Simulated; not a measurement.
# Sn2Cd2S8Li4, PBE: a self-consistent calculation at fixed positions

Program: an electronic-structure code (development build), plane waves with its own PAW datasets. The cell matches entry 4302974 of the Crystallography Open Database, at 1.026 times its volume per atom.

## Input

Lengths are in Å, energies in eV and positions fractional. Keys for the starting density, mixing and convergence are left out.

```yaml
crystal:
  lattice:
    - [8.02303, 0.0, 0.0]
    - [0.0, 7.027551, 0.0]
    - [0.0, 0.0, 6.543678]
  atoms:
    - { symbol: Sn, position: [0.5, 0.16993, 0.80797] }
    - { symbol: Sn, position: [0.0, 0.83007, 0.30797] }
    - { symbol: Cd, position: [0.5, 0.84284, 0.30459] }
    - { symbol: Cd, position: [0.0, 0.15716, 0.80459] }
    - { symbol: S, position: [0.5, 0.18476, 0.1754] }
    - { symbol: S, position: [0.0, 0.81524, 0.6754] }
    - { symbol: S, position: [0.5, 0.84406, 0.6973] }
    - { symbol: S, position: [0.0, 0.15594, 0.1973] }
    - { symbol: S, position: [0.25928, 0.3368, 0.6806] }
    - { symbol: S, position: [0.24072, 0.6632, 0.1806] }
    - { symbol: S, position: [0.74072, 0.3368, 0.6806] }
    - { symbol: S, position: [0.75928, 0.6632, 0.1806] }
    - { symbol: Li, position: [0.2453, 0.3324, 0.304] }
    - { symbol: Li, position: [0.2547, 0.6676, 0.804] }
    - { symbol: Li, position: [0.7547, 0.3324, 0.304] }
    - { symbol: Li, position: [0.7453, 0.6676, 0.804] }
kpoints:
  mp_grid: { grid: [3, 3, 3], shift: [0.5, 0.0, 0.5] }
magnetization:
  spin_polarized: false
scf:
  occupations: { method: fermi_dirac }
  lower_state_search: "off"
hamiltonian:
  pseudopotentials: { kind: paw }
  xc: pbe
basis:
  ecutwfc: 420
```

## Result

- Free energy: -36606.5488 eV per cell, -2287.9093 eV per atom (its zero depends on the PAW datasets)
- Energy extrapolated to zero smearing: -36606.5488 eV per cell
- Valence electrons: 128
- k-points at the start of the run: 8
- Spin: not polarised

Electrons near each atom are the smooth valence density's integral over a sphere (radii in Å: Sn 1.40, Cd 1.40, S 1.32, Li 1.40). The spheres may overlap, only waves up to 11 Å⁻¹ are summed, and the values aren't ionic charges.

| Atom | Electrons |
|---|---|
| Sn 1 | 12.37 |
| Sn 2 | 12.37 |
| Cd 3 | 18.72 |
| Cd 4 | 18.72 |
| S 5 | 5.37 |
| S 6 | 5.37 |
| S 7 | 5.37 |
| S 8 | 5.37 |
| S 9 | 5.36 |
| S 10 | 5.36 |
| S 11 | 5.36 |
| S 12 | 5.36 |
| Li 13 | 2.83 |
| Li 14 | 2.83 |
| Li 15 | 2.83 |
| Li 16 | 2.83 |

Long-wave Fourier components of the smooth valence density, as its integral over the cell times exp(-iG·r), in electrons:

| h k l | d, Å | Re | Im |
|---|---|---|---|
| 0 1 0 | 7.028 | 26.0 | 0.00 |
| 1 1 0 | 5.286 | 0.00 | -7.54 |
| 1 -1 0 | 5.286 | 0.00 | 7.54 |
| 1 0 1 | 5.071 | 2.78 | 9.68 |
| 1 0 -1 | 5.071 | 2.78 | -9.68 |
| 0 1 1 | 4.789 | 35.9 | -13.2 |
| 0 1 -1 | 4.789 | -35.9 | -13.2 |
| 1 1 1 | 4.112 | 2.21 | 6.62 |
| 1 1 -1 | 4.112 | 2.21 | -6.62 |
| 1 -1 1 | 4.112 | 2.21 | 6.62 |
| 1 -1 -1 | 4.112 | 2.21 | -6.62 |
| 2 0 0 | 4.011 | 42.3 | 0.00 |
| 0 2 0 | 3.514 | -38.8 | 0.00 |
| 2 1 0 | 3.484 | 42.1 | 0.00 |

This state isn't known to be the ground state.
